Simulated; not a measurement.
# TlBe2B6Bi, a composed functional: a self-consistent calculation at fixed positions

Program: an electronic-structure code (development build), plane waves with its own PAW datasets. The cell is a known structure type with other elements put in, at an estimated volume. It was generated, and needn't be a real material.

## Input

Lengths are in Å, energies in eV and positions fractional. Keys for the starting density, mixing and convergence are left out.

```yaml
crystal:
  lattice:
    - [0.0, 3.936463, 3.936463]
    - [3.936463, 0.0, 3.936463]
    - [3.936463, 3.936463, 0.0]
  atoms:
    - { symbol: Tl, position: [0.5, 0.5, 0.5] }
    - { symbol: Be, position: [0.25, 0.25, 0.25] }
    - { symbol: Be, position: [0.75, 0.75, 0.75] }
    - { symbol: B, position: [0.77, 0.23, 0.23] }
    - { symbol: B, position: [0.23, 0.77, 0.23] }
    - { symbol: B, position: [0.23, 0.77, 0.77] }
    - { symbol: B, position: [0.77, 0.23, 0.77] }
    - { symbol: B, position: [0.23, 0.23, 0.77] }
    - { symbol: B, position: [0.77, 0.77, 0.23] }
    - { symbol: Bi, position: [0.0, 0.0, 0.0] }
kpoints:
  mp_grid: { grid: [4, 4, 4], shift: [0.0, 0.0, 0.0] }
magnetization:
  spin_polarized: false
scf:
  occupations: { method: fermi_dirac, width: 0.0969 }
  lower_state_search: "off"
hamiltonian:
  pseudopotentials: { kind: paw }
  xc: { exchange: { rpw86: 0.21, b88: 0.79 }, correlation: pbe }
basis:
  ecutwfc: 420
```

## Result

- Free energy: -25028.7226 eV per cell, -2502.8723 eV per atom (its zero depends on the PAW datasets)
- Energy extrapolated to zero smearing: -25028.6132 eV per cell
- Valence electrons: 50
- k-points at the start of the run: 8
- Spin: not polarised

Electrons near each atom are the smooth valence density's integral over a sphere (radii in Å: Tl 1.40, Be 1.31, B 1.15, Bi 1.40). The spheres may overlap, only waves up to 11 Å⁻¹ are summed, and the values aren't ionic charges.

| Atom | Electrons |
|---|---|
| Tl 1 | 12.18 |
| Be 2 | 1.23 |
| Be 3 | 1.23 |
| B 4 | 3.17 |
| B 5 | 3.17 |
| B 6 | 3.17 |
| B 7 | 3.17 |
| B 8 | 3.17 |
| B 9 | 3.17 |
| Bi 10 | 15.34 |

Long-wave Fourier components of the smooth valence density, as its integral over the cell times exp(-iG·r), in electrons:

| h k l | d, Å | Re | Im |
|---|---|---|---|
| 1 1 1 | 4.545 | 2.90 | 0.00 |
| 0 0 1 | 4.545 | 2.90 | 0.00 |
| 0 1 0 | 4.545 | 2.90 | 0.00 |
| 1 0 0 | 4.545 | 2.90 | 0.00 |
| 0 1 1 | 3.937 | 20.8 | 0.00 |
| 1 0 1 | 3.937 | 20.8 | 0.00 |
| 1 1 0 | 3.937 | 20.8 | 0.00 |
| 1 2 1 | 2.784 | 11.8 | 0.00 |
| 2 1 1 | 2.784 | 11.8 | 0.00 |
| 1 1 2 | 2.784 | 11.8 | 0.00 |
| 1 -1 0 | 2.784 | 11.8 | 0.00 |
| 0 1 -1 | 2.784 | 11.8 | 0.00 |
| 1 0 -1 | 2.784 | 11.8 | 0.00 |
| 0 2 1 | 2.374 | 0.56 | 0.00 |

This state isn't known to be the ground state.
